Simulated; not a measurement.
# Ba2CuHO6, BLYP: a self-consistent calculation at fixed positions

Program: an electronic-structure code (development build), plane waves with its own PAW datasets. The cell is a known structure type with other elements put in, then strained and with its atoms displaced. It was generated, and needn't be a real material.

## Input

Lengths are in Å, energies in eV and positions fractional. Keys for the starting density, mixing and convergence are left out.

```yaml
crystal:
  lattice:
    - [-0.022315, 5.6567, 0.012499]
    - [5.601022, -0.022315, 0.013327]
    - [2.779011, 2.807492, -4.298197]
  atoms:
    - { symbol: Ba, position: [0.724923, 0.238521, 0.498454] }
    - { symbol: Ba, position: [0.253813, 0.771209, 0.513018] }
    - { symbol: Cu, position: [0.012966, 0.997585, 0.019416] }
    - { symbol: H, position: [0.482733, 0.493535, 0.010809] }
    - { symbol: O, position: [0.210675, 0.26337, 0.033024] }
    - { symbol: O, position: [0.277237, 0.772529, 0.966332] }
    - { symbol: O, position: [0.763031, 0.744038, 0.007144] }
    - { symbol: O, position: [0.728138, 0.255147, 0.9842] }
    - { symbol: O, position: [0.270883, 0.271717, 0.454673] }
    - { symbol: O, position: [0.720343, 0.737394, 0.541972] }
kpoints:
  mp_grid: { grid: [4, 4, 4], shift: [0.5, 0.0, 0.5] }
magnetization:
  spin_polarized: false
scf:
  occupations: { method: fermi_dirac, width: 0.0265 }
  lower_state_search: "off"
hamiltonian:
  pseudopotentials: { kind: paw }
  xc: blyp
basis:
  ecutwfc: 420
```

## Result

- Free energy: -21995.1286 eV per cell, -2199.5129 eV per atom (its zero depends on the PAW datasets)
- Energy extrapolated to zero smearing: -21995.1091 eV per cell
- Valence electrons: 76
- k-points at the start of the run: 32
- Spin: not polarised

Electrons near each atom are the smooth valence density's integral over a sphere (radii in Å: Ba 1.40, Cu 1.40, H 0.66, O 0.95). The spheres may overlap, only waves up to 11 Å⁻¹ are summed, and the values aren't ionic charges.

| Atom | Electrons |
|---|---|
| Ba 1 | 7.39 |
| Ba 2 | 7.39 |
| Cu 3 | 18.74 |
| H 4 | 0.33 |
| O 5 | 5.45 |
| O 6 | 5.44 |
| O 7 | 5.40 |
| O 8 | 5.37 |
| O 9 | 5.39 |
| O 10 | 5.41 |

Long-wave Fourier components of the smooth valence density, as its integral over the cell times exp(-iG·r), in electrons:

| h k l | d, Å | Re | Im |
|---|---|---|---|
| 1 0 0 | 4.739 | 13.2 | -1.38 |
| 1 0 1 | 4.720 | 15.9 | -3.57 |
| 0 1 0 | 4.707 | 16.0 | 0.19 |
| 0 1 1 | 4.687 | 10.7 | -1.36 |
| 0 0 1 | 4.311 | 16.0 | -1.42 |
| 1 -1 0 | 3.996 | 15.9 | -1.60 |
| 1 1 1 | 3.964 | 16.1 | -1.63 |
| 1 -1 1 | 2.931 | 12.5 | -5.39 |
| 1 -1 -1 | 2.930 | 12.3 | 3.57 |
| 1 1 0 | 2.928 | 12.4 | -2.04 |
| 1 1 2 | 2.909 | 11.7 | -1.28 |
| 2 0 1 | 2.828 | 11.8 | -4.07 |
| 0 2 1 | 2.800 | 11.9 | -0.63 |
| 1 0 -1 | 2.567 | 16.8 | 1.15 |

This state isn't known to be the ground state.
